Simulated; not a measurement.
# C4Tb2, r2SCAN: a self-consistent calculation at fixed positions

Program: an electronic-structure code (development build), plane waves with its own PAW datasets. The cell is strained, with displaced atoms. It was generated, and needn't be a real material.

## Input

Lengths are in Å, energies in eV and positions fractional. Keys for the starting density, mixing and convergence are left out.

```yaml
crystal:
  lattice:
    - [-1.895344, 1.833334, 3.085671]
    - [3.738167, -0.045744, -0.004016]
    - [1.803855, 5.428287, -3.097389]
  atoms:
    - { symbol: C, position: [0.102028, 0.398229, 0.308201] }
    - { symbol: C, position: [0.586572, 0.391494, 0.806147] }
    - { symbol: C, position: [0.404879, 0.602599, 0.192735] }
    - { symbol: C, position: [0.899651, 0.595368, 0.690435] }
    - { symbol: Tb, position: [0.008946, 0.001668, 0.001959] }
    - { symbol: Tb, position: [0.505764, 0.996856, 0.505566] }
kpoints:
  mp_grid: { grid: [5, 6, 3], shift: [0.5, 0.5, 0.0] }
magnetization:
  spin_polarized: false
scf:
  occupations: { method: cold, width: 0.042 }
hamiltonian:
  pseudopotentials: { kind: paw }
  xc: r2scan
basis:
  ecutwfc: 500
```

## Result

- Free energy: -20911.1425 eV per cell, -3485.1904 eV per atom (its zero depends on the PAW datasets)
- Energy extrapolated to zero smearing: -20911.1425 eV per cell
- Valence electrons: 54
- k-points at the start of the run: 45
- Spin: not polarised

Electrons near each atom are the smooth valence density's integral over a sphere (radii in Å: C 1.06, Tb 1.40). The spheres may overlap, only waves up to 11 Å⁻¹ are summed, and the values aren't ionic charges.

| Atom | Electrons |
|---|---|
| C 1 | 4.25 |
| C 2 | 4.20 |
| C 3 | 4.26 |
| C 4 | 4.19 |
| Tb 5 | 16.84 |
| Tb 6 | 16.85 |

Long-wave Fourier components of the smooth valence density, as its integral over the cell times exp(-iG·r), in electrons:

| h k l | d, Å | Re | Im |
|---|---|---|---|
| 0 0 1 | 6.267 | -0.09 | 0.38 |
| 1 0 0 | 3.575 | -0.22 | -0.42 |
| 1 -1 0 | 3.240 | 0.12 | 0.19 |
| 1 -1 -1 | 3.200 | 16.5 | -0.56 |
| 0 1 0 | 3.194 | 16.2 | -0.04 |
| 0 1 1 | 3.176 | 0.29 | -0.08 |
| 0 0 2 | 3.134 | 16.6 | -1.19 |
| 1 0 1 | 3.125 | 15.7 | -1.79 |
| 1 0 -1 | 3.087 | 25.5 | -0.53 |
| 1 -1 1 | 2.637 | 29.2 | -1.59 |
| 0 1 -1 | 2.601 | -0.06 | -0.55 |
| 1 -1 -2 | 2.574 | 0.01 | -0.49 |
| 0 1 2 | 2.572 | 28.4 | -0.65 |
| 1 0 2 | 2.373 | 0.33 | 0.29 |

This state isn't known to be the ground state.
